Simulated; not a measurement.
# Eu2Cl2O4H4, PBE: a self-consistent calculation at fixed positions

Program: an electronic-structure code (development build), plane waves with its own PAW datasets. The cell comes from a database entry, at a slightly scaled volume.

## Input

Lengths are in Å, energies in eV and positions fractional. Keys for the starting density, mixing and convergence are left out.

```yaml
crystal:
  lattice:
    - [6.174047, 0.0, 0.0]
    - [0.0, 3.790396, 0.0]
    - [-2.534085, 0.0, 6.253212]
  atoms:
    - { symbol: Eu, position: [0.30639, 0.25, 0.12951] }
    - { symbol: Eu, position: [0.69361, 0.75, 0.87049] }
    - { symbol: Cl, position: [0.246, 0.75, 0.4378] }
    - { symbol: Cl, position: [0.754, 0.25, 0.5622] }
    - { symbol: O, position: [0.097, 0.75, 0.9173] }
    - { symbol: O, position: [0.903, 0.25, 0.0827] }
    - { symbol: O, position: [0.568, 0.75, 0.1625] }
    - { symbol: O, position: [0.432, 0.25, 0.8375] }
    - { symbol: H, position: [0.067042, 0.75, 0.765217] }
    - { symbol: H, position: [0.932958, 0.25, 0.234783] }
    - { symbol: H, position: [0.684051, 0.75, 0.307563] }
    - { symbol: H, position: [0.315949, 0.25, 0.692437] }
kpoints:
  mp_grid: { grid: [3, 5, 3], shift: [0.0, 0.5, 0.5] }
magnetization:
  spin_polarized: false
scf:
  occupations: { method: fermi_dirac }
  lower_state_search: "off"
hamiltonian:
  pseudopotentials: { kind: paw }
  xc: pbe
basis:
  ecutwfc: 420
```

## Result

- Free energy: -22025.1538 eV per cell, -1835.4295 eV per atom (its zero depends on the PAW datasets)
- Energy extrapolated to zero smearing: -22024.3989 eV per cell
- Valence electrons: 76
- k-points at the start of the run: 15
- Spin: not polarised

Electrons near each atom are the smooth valence density's integral over a sphere (radii in Å: Eu 1.40, Cl 1.28, O 0.95, H 0.66). The spheres may overlap, only waves up to 11 Å⁻¹ are summed, and the values aren't ionic charges.

| Atom | Electrons |
|---|---|
| Eu 1 | 14.67 |
| Eu 2 | 14.67 |
| Cl 3 | 6.24 |
| Cl 4 | 6.24 |
| O 5 | 5.86 |
| O 6 | 5.86 |
| O 7 | 5.86 |
| O 8 | 5.86 |
| H 9 | 1.04 |
| H 10 | 1.04 |
| H 11 | 1.04 |
| H 12 | 1.04 |

Long-wave Fourier components of the smooth valence density, as its integral over the cell times exp(-iG·r), in electrons:

| h k l | d, Å | Re | Im |
|---|---|---|---|
| 0 0 1 | 6.253 | 24.0 | 0.00 |
| 1 0 0 | 5.722 | -9.60 | 0.00 |
| 1 0 -1 | 5.336 | 10.1 | 0.00 |
| 1 0 1 | 3.601 | -13.4 | 0.00 |
| 1 0 -2 | 3.318 | 13.9 | 0.00 |
| 0 1 1 | 3.241 | -8.51 | 0.00 |
| 0 1 -1 | 3.241 | 8.51 | 0.00 |
| 1 1 0 | 3.160 | -10.2 | 0.00 |
| 1 -1 0 | 3.160 | 10.2 | 0.00 |
| 0 0 2 | 3.127 | 2.87 | 0.00 |
| 1 1 -1 | 3.090 | -9.23 | 0.00 |
| 1 -1 -1 | 3.090 | 9.23 | 0.00 |
| 2 0 -1 | 3.075 | -4.76 | 0.00 |
| 2 0 0 | 2.861 | -11.7 | 0.00 |

This state isn't known to be the ground state.
